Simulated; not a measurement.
# Pr2Yb4, PBE +U: a self-consistent calculation at fixed positions

Program: an electronic-structure code (development build), plane waves with its own PAW datasets. The cell is a known structure type with other elements put in, at an estimated volume. It was generated, and needn't be a real material.

## Input

Lengths are in Å, energies in eV and positions fractional. Keys for the starting density, mixing and convergence are left out.

```yaml
crystal:
  lattice:
    - [0.0, 4.22833342, 4.22833342]
    - [4.22833342, 0.0, 4.22833342]
    - [4.22833342, 4.22833342, 0.0]
  atoms:
    - { symbol: Pr, position: [0.0, 0.0, 0.0] }
    - { symbol: Pr, position: [0.25, 0.25, 0.25] }
    - { symbol: Yb, position: [0.625, 0.625, 0.625] }
    - { symbol: Yb, position: [0.125, 0.625, 0.625] }
    - { symbol: Yb, position: [0.625, 0.625, 0.125] }
    - { symbol: Yb, position: [0.625, 0.125, 0.625] }
kpoints:
  mp_grid: { grid: [4, 4, 4], shift: [0.0, 0.0, 0.0] }
magnetization:
  spin_polarized: true
scf:
  occupations: { method: fermi_dirac }
hamiltonian:
  pseudopotentials: { kind: paw }
  xc: pbe
  hubbard:
    projectors: all-electron-ortho-atomic
    sites:
      - { species: Pr, l: f, u_eff: 5.4 }
      - { species: Yb, l: f, u_eff: 2.41 }
basis:
  ecutwfc: 420
```

## Result

- Free energy: -69042.8830 eV per cell, -11507.1472 eV per atom (its zero depends on the PAW datasets)
- Energy extrapolated to zero smearing: -69042.7178 eV per cell
- Valence electrons: 122
- k-points at the start of the run: 36 (the crystal's symmetry wasn't imposed)
- Spin: collinear
- Total spin moment of the cell: about 6.5 μB

Electrons near each atom are the smooth valence density's integral over a sphere (radii in Å: Pr 1.40, Yb 1.40). The spheres may overlap, only waves up to 11 Å⁻¹ are summed, and the values aren't ionic charges. The spin moments are the program's own, from other spheres that don't overlap.

| Atom | Electrons | Spin moment, μB |
|---|---|---|
| Pr 1 | 10.53 | 2.44 |
| Pr 2 | 10.53 | 2.44 |
| Yb 3 | 22.42 | 0.12 |
| Yb 4 | 22.42 | 0.12 |
| Yb 5 | 22.42 | 0.12 |
| Yb 6 | 22.42 | 0.12 |

Long-wave Fourier components of the smooth valence density, as its integral over the cell times exp(-iG·r), in electrons:

| h k l | d, Å | Re | Im |
|---|---|---|---|
| 0 0 1 | 4.883 | -19.7 | 19.7 |
| 0 1 0 | 4.883 | -19.7 | 19.7 |
| 1 0 0 | 4.883 | -19.7 | 19.7 |
| 1 1 1 | 4.883 | -19.7 | -19.7 |
| 0 1 -1 | 2.990 | 11.2 | 0.00 |
| 1 0 -1 | 2.990 | 11.2 | 0.00 |
| 1 1 2 | 2.990 | 11.2 | 0.00 |
| 1 -1 0 | 2.990 | 11.2 | 0.00 |
| 1 2 1 | 2.990 | 11.2 | 0.00 |
| 2 1 1 | 2.990 | 11.2 | 0.00 |
| 1 1 -1 | 2.550 | 25.1 | -25.1 |
| 1 2 0 | 2.550 | 25.1 | 25.1 |
| 2 1 0 | 2.550 | 25.1 | 25.1 |
| 2 2 1 | 2.550 | 25.1 | -25.1 |

This state isn't known to be the ground state. An open f shell has many self-consistent states, and a run often ends in a higher one.
